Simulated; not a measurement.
# Cu2Fe2Se4, r2SCAN with spin-orbit coupling: a self-consistent calculation at fixed positions

Program: an electronic-structure code (development build), plane waves with its own PAW datasets. The cell is a known structure type with other elements put in, at an estimated volume. It was generated, and needn't be a real material.

## Input

Lengths are in Å, energies in eV and positions fractional. Keys for the starting density, mixing and convergence are left out.

```yaml
crystal:
  lattice:
    - [0.0, 5.629658, 0.0]
    - [5.629658, 0.0, 0.0]
    - [2.814829, 2.814829, -5.545426]
  atoms:
    - { symbol: Cu, position: [0.0, 0.0, 0.0] }
    - { symbol: Cu, position: [0.75, 0.25, 0.5] }
    - { symbol: Fe, position: [0.5, 0.5, 0.0] }
    - { symbol: Fe, position: [0.25, 0.75, 0.5] }
    - { symbol: Se, position: [0.375, 0.3854, 0.75] }
    - { symbol: Se, position: [0.6146, 0.125, 0.25] }
    - { symbol: Se, position: [0.875, 0.8646, 0.75] }
    - { symbol: Se, position: [0.1354, 0.625, 0.25] }
kpoints:
  mp_grid: { grid: [4, 4, 3], shift: [0.0, 0.0, 0.0] }
magnetization:
  noncollinear: true
  spin_orbit: true
scf:
  occupations: { method: fermi_dirac, width: 0.0205 }
hamiltonian:
  pseudopotentials: { kind: paw_fr }
  xc: r2scan
basis:
  ecutwfc: 500
```

## Result

- Free energy: -44127.0022 eV per cell, -5515.8753 eV per atom (its zero depends on the PAW datasets)
- Energy extrapolated to zero smearing: -44126.9951 eV per cell
- Valence electrons: 134
- k-points at the start of the run: 17
- Spin: spinor wavefunctions, with every site's spin moment under 0.01 μB

Electrons near each atom are the smooth valence density's integral over a sphere (radii in Å: Cu 1.40, Fe 1.40, Se 1.40). The spheres may overlap, only waves up to 11 Å⁻¹ are summed, and the values aren't ionic charges.

| Atom | Electrons |
|---|---|
| Cu 1 | 18.44 |
| Cu 2 | 18.44 |
| Fe 3 | 15.54 |
| Fe 4 | 15.54 |
| Se 5 | 15.11 |
| Se 6 | 15.10 |
| Se 7 | 15.10 |
| Se 8 | 15.11 |

Long-wave Fourier components of the smooth valence density, as the integral over the cell of the density times exp(-iG·r), in electrons:

| h k l | d, Å | Re | Im |
|---|---|---|---|
| 0 1 0 | 5.020 | 1.85 | -1.85 |
| 0 1 1 | 5.020 | 1.85 | 1.85 |
| 1 0 0 | 5.020 | 1.85 | 1.85 |
| 1 0 1 | 5.020 | 1.85 | -1.85 |
| 1 1 0 | 3.234 | 53.7 | 45.4 |
| 1 1 2 | 3.234 | 53.7 | -45.4 |
| 1 -1 1 | 3.234 | 53.7 | 45.4 |
| 1 -1 -1 | 3.234 | 53.7 | -45.4 |
| 0 1 2 | 3.090 | 4.21 | -4.21 |
| 0 1 -1 | 3.090 | 4.21 | 4.21 |
| 1 0 2 | 3.090 | 4.21 | 4.21 |
| 1 0 -1 | 3.090 | 4.21 | -4.21 |
| 0 2 1 | 2.815 | 8.83 | 0.00 |
| 2 0 1 | 2.815 | 8.83 | 0.00 |

A later search on this cell and these settings reached a state 444 meV per atom lower, so the state above isn't the ground state.
